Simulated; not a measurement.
# Zn2Li2N4H8, r2SCAN: a self-consistent calculation at fixed positions

Program: an electronic-structure code (development build), plane waves with its own PAW datasets. The cell is a known structure type with other elements put in, at an estimated volume, with no exact symmetry. It was generated, and needn't be a real material.

## Input

Lengths are in Å, energies in eV and positions fractional. Keys for the starting density, mixing and convergence are left out.

```yaml
crystal:
  lattice:
    - [3.87572319, 0.07231321, -0.06230748]
    - [0.11827372, 6.42515281, -0.00189027]
    - [-1.14684891, -0.02138702, 6.75419155]
  atoms:
    - { symbol: Zn, position: [0.778444, 0.957171, 0.551494] }
    - { symbol: Zn, position: [0.249917, 0.458854, 0.453495] }
    - { symbol: Li, position: [0.773369, 0.327861, 0.633207] }
    - { symbol: Li, position: [0.216638, 0.821005, 0.384503] }
    - { symbol: "N", position: [0.836168, 0.826805, 0.822563] }
    - { symbol: "N", position: [0.144239, 0.335049, 0.189851] }
    - { symbol: H, position: [0.827298, 0.69159, 0.810848] }
    - { symbol: H, position: [0.190286, 0.193384, 0.188978] }
    - { symbol: H, position: [0.04522, 0.873641, 0.882294] }
    - { symbol: H, position: [0.961311, 0.367363, 0.121927] }
    - { symbol: "N", position: [0.608607, 0.910187, 0.932233] }
    - { symbol: "N", position: [0.384523, 0.406259, 0.065522] }
    - { symbol: H, position: [0.60402, 0.035655, 0.91356] }
    - { symbol: H, position: [0.400081, 0.543636, 0.079489] }
    - { symbol: H, position: [0.740599, 0.881141, 0.056852] }
    - { symbol: H, position: [0.24684, 0.383356, 0.94557] }
kpoints:
  mp_grid: { grid: [5, 3, 3], shift: [0.5, 0.0, 0.5] }
magnetization:
  spin_polarized: false
scf:
  occupations: { method: fermi_dirac }
  lower_state_search: "off"
hamiltonian:
  pseudopotentials: { kind: paw }
  xc: r2scan
basis:
  ecutwfc: 500
```

## Result

- Free energy: -8719.5519 eV per cell, -544.9720 eV per atom (its zero depends on the PAW datasets)
- Energy extrapolated to zero smearing: -8719.5274 eV per cell
- Valence electrons: 58
- k-points at the start of the run: 23
- Spin: not polarised

Electrons near each atom are the smooth valence density's integral over a sphere (radii in Å: Zn 1.40, Li 1.40, N 1.02, H 0.66). The spheres may overlap, only waves up to 11 Å⁻¹ are summed, and the values aren't ionic charges.

| Atom | Electrons |
|---|---|
| Zn 1 | 11.32 |
| Zn 2 | 11.39 |
| Li 3 | 2.73 |
| Li 4 | 2.76 |
| N 5 | 6.02 |
| N 6 | 5.88 |
| H 7 | 1.29 |
| H 8 | 1.17 |
| H 9 | 1.24 |
| H 10 | 1.53 |
| N 11 | 5.99 |
| N 12 | 5.74 |
| H 13 | 1.46 |
| H 14 | 1.25 |
| H 15 | 1.18 |
| H 16 | 1.23 |

Long-wave Fourier components of the smooth valence density, as its integral over the cell times exp(-iG·r), in electrons:

| h k l | d, Å | Re | Im |
|---|---|---|---|
| 0 0 1 | 6.735 | -7.81 | 0.47 |
| 0 1 0 | 6.422 | -0.24 | 0.21 |
| 0 1 1 | 4.648 | -8.67 | 11.7 |
| 0 1 -1 | 4.647 | 9.12 | -11.7 |
| 1 0 0 | 3.809 | 1.34 | -0.02 |
| 1 0 -1 | 3.611 | 10.9 | 0.53 |
| 0 0 2 | 3.367 | 15.7 | -0.02 |
| 1 1 0 | 3.330 | -9.40 | 23.6 |
| 1 -1 0 | 3.225 | 11.4 | 22.7 |
| 0 2 0 | 3.211 | 12.2 | 25.5 |
| 1 1 -1 | 3.195 | -1.78 | -9.56 |
| 1 -1 -1 | 3.102 | -1.49 | -8.67 |
| 1 0 1 | 3.082 | -20.2 | 0.46 |
| 0 1 2 | 2.983 | -8.85 | 0.69 |

This state isn't known to be the ground state.
